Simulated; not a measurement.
# CsZn4P3, r2SCAN: a self-consistent calculation at fixed positions

Program: an electronic-structure code (development build), plane waves with its own PAW datasets. The cell is a known structure type with other elements put in, at an estimated volume. It was generated, and needn't be a real material.

## Input

Lengths are in Å, energies in eV and positions fractional. Keys for the starting density, mixing and convergence are left out.

```yaml
crystal:
  lattice:
    - [4.06155, 0.0, 0.0]
    - [0.0, 4.06155, 0.0]
    - [0.0, 0.0, 10.074582]
  atoms:
    - { symbol: Cs, position: [0.0, 0.0, 0.5] }
    - { symbol: Zn, position: [0.0, 0.5, 0.15773] }
    - { symbol: Zn, position: [0.5, 0.0, 0.15773] }
    - { symbol: Zn, position: [0.0, 0.5, 0.84227] }
    - { symbol: Zn, position: [0.5, 0.0, 0.84227] }
    - { symbol: P, position: [0.5, 0.5, 0.28642] }
    - { symbol: P, position: [0.5, 0.5, 0.71358] }
    - { symbol: P, position: [0.0, 0.0, 0.0] }
kpoints:
  mp_grid: { grid: [5, 5, 2], shift: [0.5, 0.5, 0.0] }
magnetization:
  spin_polarized: false
scf:
  occupations: { method: fermi_dirac }
  lower_state_search: "off"
hamiltonian:
  pseudopotentials: { kind: paw }
  xc: r2scan
basis:
  ecutwfc: 500
```

## Result

- Free energy: -21269.4167 eV per cell, -2658.6771 eV per atom (its zero depends on the PAW datasets)
- Energy extrapolated to zero smearing: -21269.4165 eV per cell
- Valence electrons: 72
- k-points at the start of the run: 12
- Spin: not polarised

Electrons near each atom are the smooth valence density's integral over a sphere (radii in Å: Cs 1.40, Zn 1.40, P 1.39). The spheres may overlap, only waves up to 11 Å⁻¹ are summed, and the values aren't ionic charges.

| Atom | Electrons |
|---|---|
| Cs 1 | 6.66 |
| Zn 2 | 11.33 |
| Zn 3 | 11.33 |
| Zn 4 | 11.33 |
| Zn 5 | 11.33 |
| P 6 | 4.62 |
| P 7 | 4.62 |
| P 8 | 4.67 |

Long-wave Fourier components of the smooth valence density, as its integral over the cell times exp(-iG·r), in electrons:

| h k l | d, Å | Re | Im |
|---|---|---|---|
| 0 0 1 | 10.075 | 19.7 | 0.00 |
| 0 0 2 | 5.037 | -13.6 | 0.00 |
| 0 1 0 | 4.062 | 1.63 | 0.00 |
| 1 0 0 | 4.062 | 1.63 | 0.00 |
| 0 1 1 | 3.767 | -0.39 | 0.00 |
| 0 1 -1 | 3.767 | -0.39 | 0.00 |
| 1 0 1 | 3.767 | -0.39 | 0.00 |
| 1 0 -1 | 3.767 | -0.39 | 0.00 |
| 0 0 3 | 3.358 | -33.7 | 0.00 |
| 0 1 2 | 3.162 | 8.97 | 0.00 |
| 0 1 -2 | 3.162 | 8.97 | 0.00 |
| 1 0 2 | 3.162 | 8.97 | 0.00 |
| 1 0 -2 | 3.162 | 8.97 | 0.00 |
| 1 1 0 | 2.872 | -25.2 | 0.00 |

This state isn't known to be the ground state.
